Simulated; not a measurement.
# Mn3Rh3As3, r2SCAN: a self-consistent calculation at fixed positions

Program: an electronic-structure code (development build), plane waves with its own PAW datasets. The cell matches entry 1008986 of the Crystallography Open Database, at 1.022 times its volume per atom.

## Input

Lengths are in Å, energies in eV and positions fractional. Keys for the starting density, mixing and convergence are left out.

```yaml
crystal:
  lattice:
    - [6.528425, 0.0, 0.0]
    - [-3.264213, 5.653785, 0.0]
    - [0.0, 0.0, 3.7406]
  atoms:
    - { symbol: Mn, position: [0.58, 0.0, 0.5] }
    - { symbol: Mn, position: [0.42, 0.42, 0.5] }
    - { symbol: Mn, position: [0.0, 0.58, 0.5] }
    - { symbol: Rh, position: [0.255, 0.0, 0.0] }
    - { symbol: Rh, position: [0.745, 0.745, 0.0] }
    - { symbol: Rh, position: [0.0, 0.255, 0.0] }
    - { symbol: As, position: [0.0, 0.0, 0.5] }
    - { symbol: As, position: [0.3333, 0.6667, 0.0] }
    - { symbol: As, position: [0.6667, 0.3333, 0.0] }
kpoints:
  mp_grid: { grid: [3, 3, 5], shift: [0.0, 0.0, 0.5] }
magnetization:
  spin_polarized: false
scf:
  occupations: { method: fermi_dirac }
  lower_state_search: "off"
hamiltonian:
  pseudopotentials: { kind: paw }
  xc: r2scan
basis:
  ecutwfc: 500
```

## Result

- Free energy: -45549.0281 eV per cell, -5061.0031 eV per atom (its zero depends on the PAW datasets)
- Energy extrapolated to zero smearing: -45548.7785 eV per cell
- Valence electrons: 141
- k-points at the start of the run: 12
- Spin: not polarised

Electrons near each atom are the smooth valence density's integral over a sphere (radii in Å: Mn 1.40, Rh 1.40, As 1.40). The spheres may overlap, only waves up to 11 Å⁻¹ are summed, and the values aren't ionic charges.

| Atom | Electrons |
|---|---|
| Mn 1 | 14.21 |
| Mn 2 | 14.21 |
| Mn 3 | 14.21 |
| Rh 4 | 16.44 |
| Rh 5 | 16.44 |
| Rh 6 | 16.44 |
| As 7 | 14.49 |
| As 8 | 14.38 |
| As 9 | 14.38 |

Long-wave Fourier components of the smooth valence density, as its integral over the cell times exp(-iG·r), in electrons:

| h k l | d, Å | Re | Im |
|---|---|---|---|
| 0 1 0 | 5.654 | 3.81 | 0.00 |
| 1 0 0 | 5.654 | 3.81 | 0.00 |
| 1 -1 0 | 5.654 | 3.79 | 0.00 |
| 0 0 1 | 3.741 | 13.9 | 0.00 |
| 1 1 0 | 3.264 | 6.16 | -3.94 |
| 2 -1 0 | 3.264 | 6.16 | 3.94 |
| 1 -2 0 | 3.264 | 6.16 | -3.94 |
| 0 1 1 | 3.120 | -2.21 | 0.00 |
| 0 1 -1 | 3.120 | -2.21 | 0.00 |
| 1 0 1 | 3.120 | -2.21 | 0.00 |
| 1 0 -1 | 3.120 | -2.21 | 0.00 |
| 1 -1 1 | 3.120 | -2.22 | 0.00 |
| 1 -1 -1 | 3.120 | -2.22 | 0.00 |
| 0 2 0 | 2.827 | 10.5 | 0.00 |

This state isn't known to be the ground state.
